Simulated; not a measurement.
# Bi2GdSO4, LDA +U: a self-consistent calculation at fixed positions

Program: an electronic-structure code (development build), plane waves with its own PAW datasets. The cell is a known structure type with other elements put in, at an estimated volume. It was generated, and needn't be a real material.

## Input

Lengths are in Å, energies in eV and positions fractional. Keys for the starting density, mixing and convergence are left out.

```yaml
crystal:
  lattice:
    - [3.70314877, 0.0, 0.0]
    - [0.0, 3.70314877, 0.0]
    - [0.0, 0.0, 9.02407726]
  atoms:
    - { symbol: Bi, position: [0.5, 0.5, 0.7392] }
    - { symbol: Bi, position: [0.5, 0.5, 0.2608] }
    - { symbol: Gd, position: [0.0, 0.0, 0.0], spin: 7.0 }
    - { symbol: S, position: [0.0, 0.0, 0.5] }
    - { symbol: O, position: [0.5, 0.0, 0.854] }
    - { symbol: O, position: [0.0, 0.5, 0.854] }
    - { symbol: O, position: [0.5, 0.0, 0.146] }
    - { symbol: O, position: [0.0, 0.5, 0.146] }
kpoints:
  mp_grid: { grid: [5, 5, 2], shift: [0.0, 0.0, 0.0] }
magnetization:
  spin_polarized: true
scf:
  occupations: { method: fermi_dirac, width: 0.0552 }
hamiltonian:
  pseudopotentials: { kind: paw }
  xc: lda
  hubbard:
    projectors: all-electron-ortho-atomic
    sites: [{ species: Gd, l: f, u_eff: 4.92 }]
    double_counting: amf
basis:
  ecutwfc: 420
```

## Result

- Free energy: -36394.0126 eV per cell, -4549.2516 eV per atom (its zero depends on the PAW datasets)
- Energy extrapolated to zero smearing: -36393.9958 eV per cell
- Valence electrons: 78
- k-points at the start of the run: 26 (the crystal's symmetry wasn't imposed)
- Spin: collinear
- Total spin moment of the cell: about 1.3 μB

Electrons near each atom are the smooth valence density's integral over a sphere (radii in Å: Bi 1.40, Gd 1.40, S 1.32, O 0.95). The spheres may overlap, only waves up to 11 Å⁻¹ are summed, and the values aren't ionic charges. The spin moments are the program's own, from other spheres that don't overlap.

| Atom | Electrons | Spin moment, μB |
|---|---|---|
| Bi 1 | 13.00 | 0.00 |
| Bi 2 | 13.00 | 0.00 |
| Gd 3 | 16.16 | 0.96 |
| S 4 | 4.99 | 0.24 |
| O 5 | 5.80 | 0.01 |
| O 6 | 5.80 | 0.01 |
| O 7 | 5.80 | 0.01 |
| O 8 | 5.80 | 0.01 |

Eigenvalues of the Hubbard occupation matrices (spin up; spin down):

- Gd 3 4f: 0.01 0.01 0.03 1.00 1.00 1.00 1.00; 0.01 0.01 0.02 0.04 1.00 1.00 1.00

Long-wave Fourier components of the smooth valence density, as its integral over the cell times exp(-iG·r), in electrons:

| h k l | d, Å | Re | Im |
|---|---|---|---|
| 0 0 1 | 9.024 | 23.4 | 0.00 |
| 0 0 2 | 4.512 | -9.09 | 0.00 |
| 0 1 0 | 3.703 | -3.07 | 0.00 |
| 1 0 0 | 3.703 | -3.07 | 0.00 |
| 0 1 1 | 3.426 | 9.81 | 0.00 |
| 0 1 -1 | 3.426 | 9.81 | 0.00 |
| 1 0 1 | 3.426 | 9.81 | 0.00 |
| 1 0 -1 | 3.426 | 9.81 | 0.00 |
| 0 0 3 | 3.008 | -5.45 | 0.00 |
| 0 1 2 | 2.862 | 27.2 | 0.00 |
| 0 1 -2 | 2.862 | 27.2 | 0.00 |
| 1 0 2 | 2.862 | 27.2 | 0.00 |
| 1 0 -2 | 2.862 | 27.2 | 0.00 |
| 1 1 0 | 2.619 | 8.23 | 0.00 |

This state isn't known to be the ground state.
